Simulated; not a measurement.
# Cu2Sc2O4, r2SCAN: a self-consistent calculation at fixed positions

Program: an electronic-structure code (development build), plane waves with its own PAW datasets. The cell matches entry 4000164 of the Crystallography Open Database, at 1.023 times its volume per atom.

## Input

Lengths are in Å, energies in eV and positions fractional. Keys for the starting density, mixing and convergence are left out.

```yaml
crystal:
  lattice:
    - [3.2520086, 0.0, 0.0]
    - [-1.6260043, 2.81632509, 0.0]
    - [0.0, 0.0, 11.49966667]
  atoms:
    - { symbol: Cu, position: [0.3333, 0.6667, 0.25] }
    - { symbol: Cu, position: [0.6666, 0.3333, 0.75] }
    - { symbol: Sc, position: [0.0, 0.0, 0.0] }
    - { symbol: Sc, position: [0.0, 0.0, 0.5] }
    - { symbol: O, position: [0.3333, 0.6667, 0.08969] }
    - { symbol: O, position: [0.6666, 0.3333, 0.58969] }
    - { symbol: O, position: [0.3333, 0.6667, 0.41031] }
    - { symbol: O, position: [0.6667, 0.3334, 0.91031] }
kpoints:
  mp_grid: { grid: [6, 6, 2], shift: [0.0, 0.0, 0.0] }
magnetization:
  spin_polarized: true
scf:
  occupations: { method: gaussian, width: 0.0432 }
hamiltonian:
  pseudopotentials: { kind: paw }
  xc: r2scan
basis:
  ecutwfc: 500
```

## Result

- Free energy: -19828.3013 eV per cell, -2478.5377 eV per atom (its zero depends on the PAW datasets)
- Energy extrapolated to zero smearing: -19828.3013 eV per cell
- Valence electrons: 84
- k-points at the start of the run: 40
- Spin: collinear, with every site's spin moment under 0.01 μB

Electrons near each atom are the smooth valence density's integral over a sphere (radii in Å: Cu 1.40, Sc 1.40, O 0.95). The spheres may overlap, only waves up to 11 Å⁻¹ are summed, and the values aren't ionic charges.

| Atom | Electrons |
|---|---|
| Cu 1 | 18.91 |
| Cu 2 | 18.91 |
| Sc 3 | 9.81 |
| Sc 4 | 9.81 |
| O 5 | 5.79 |
| O 6 | 5.79 |
| O 7 | 5.79 |
| O 8 | 5.79 |

Long-wave Fourier components of the smooth valence density, as its integral over the cell times exp(-iG·r), in electrons:

| h k l | d, Å | Re | Im |
|---|---|---|---|
| 0 0 2 | 5.750 | -7.19 | 0.00 |
| 0 0 4 | 2.875 | 29.7 | 0.00 |
| 0 1 0 | 2.816 | -11.0 | 0.00 |
| 1 0 0 | 2.816 | -11.0 | -0.01 |
| 1 -1 0 | 2.816 | -11.0 | -0.01 |
| 0 1 1 | 2.736 | 31.9 | 0.00 |
| 0 1 -1 | 2.736 | -31.9 | 0.00 |
| 1 0 1 | 2.736 | -31.9 | -0.01 |
| 1 0 -1 | 2.736 | 31.9 | 0.01 |
| 1 -1 1 | 2.736 | 31.9 | 0.01 |
| 1 -1 -1 | 2.736 | -31.9 | -0.01 |
| 0 1 2 | 2.529 | 20.6 | 0.00 |
| 0 1 -2 | 2.529 | 20.6 | 0.00 |
| 1 0 2 | 2.529 | 20.6 | 0.01 |

This state isn't known to be the ground state.
